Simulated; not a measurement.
# K2Sn2Sb2, PBE: a self-consistent calculation at fixed positions

Program: an electronic-structure code (development build), plane waves with its own PAW datasets. The cell is strained, with displaced atoms. It was generated, and needn't be a real material.

## Input

Lengths are in Å, energies in eV and positions fractional. Keys for the starting density, mixing and convergence are left out.

```yaml
crystal:
  lattice:
    - [2.290908, 3.753909, -0.011984]
    - [-2.155726, 3.675862, 0.043727]
    - [-0.168299, 0.055365, 12.958403]
  atoms:
    - { symbol: K, position: [0.320719, 0.327122, 0.703114] }
    - { symbol: K, position: [0.670787, 0.677167, 0.193293] }
    - { symbol: Sn, position: [0.009665, 0.99988, 0.002433] }
    - { symbol: Sn, position: [0.018499, 0.006714, 0.499254] }
    - { symbol: Sb, position: [0.387485, 0.318801, 0.385252] }
    - { symbol: Sb, position: [0.663897, 0.688496, 0.895047] }
kpoints:
  mp_grid: { grid: [5, 5, 2], shift: [0.5, 0.0, 0.5] }
magnetization:
  spin_polarized: false
scf:
  occupations: { method: fermi_dirac }
  lower_state_search: "off"
hamiltonian:
  pseudopotentials: { kind: paw }
  xc: pbe
basis:
  ecutwfc: 420
```

## Result

- Free energy: -28094.8789 eV per cell, -4682.4798 eV per atom (its zero depends on the PAW datasets)
- Energy extrapolated to zero smearing: -28094.8770 eV per cell
- Valence electrons: 76
- k-points at the start of the run: 25
- Spin: not polarised

Electrons near each atom are the smooth valence density's integral over a sphere (radii in Å: K 1.40, Sn 1.40, Sb 1.40). The spheres may overlap, only waves up to 11 Å⁻¹ are summed, and the values aren't ionic charges.

| Atom | Electrons |
|---|---|
| K 1 | 7.84 |
| K 2 | 7.85 |
| Sn 3 | 12.25 |
| Sn 4 | 12.21 |
| Sb 5 | 13.13 |
| Sb 6 | 13.17 |

Long-wave Fourier components of the smooth valence density, as its integral over the cell times exp(-iG·r), in electrons:

| h k l | d, Å | Re | Im |
|---|---|---|---|
| 0 0 1 | 12.955 | 1.06 | -0.80 |
| 0 0 2 | 6.477 | 17.3 | 16.3 |
| 0 0 3 | 4.318 | 1.13 | -0.62 |
| 1 0 0 | 3.875 | 0.48 | 0.31 |
| 0 1 0 | 3.754 | 5.59 | -0.09 |
| 1 0 -1 | 3.730 | 1.51 | 14.2 |
| 1 1 0 | 3.713 | 3.04 | -0.52 |
| 1 0 1 | 3.694 | 1.53 | 18.0 |
| 0 1 1 | 3.631 | -2.07 | 18.4 |
| 0 1 -1 | 3.580 | 2.20 | 18.0 |
| 1 1 1 | 3.578 | -0.21 | -18.2 |
| 1 1 -1 | 3.561 | -5.39 | -13.5 |
| 1 0 -2 | 3.351 | 21.0 | 9.59 |
| 1 0 2 | 3.300 | 17.9 | -9.18 |

This state isn't known to be the ground state.
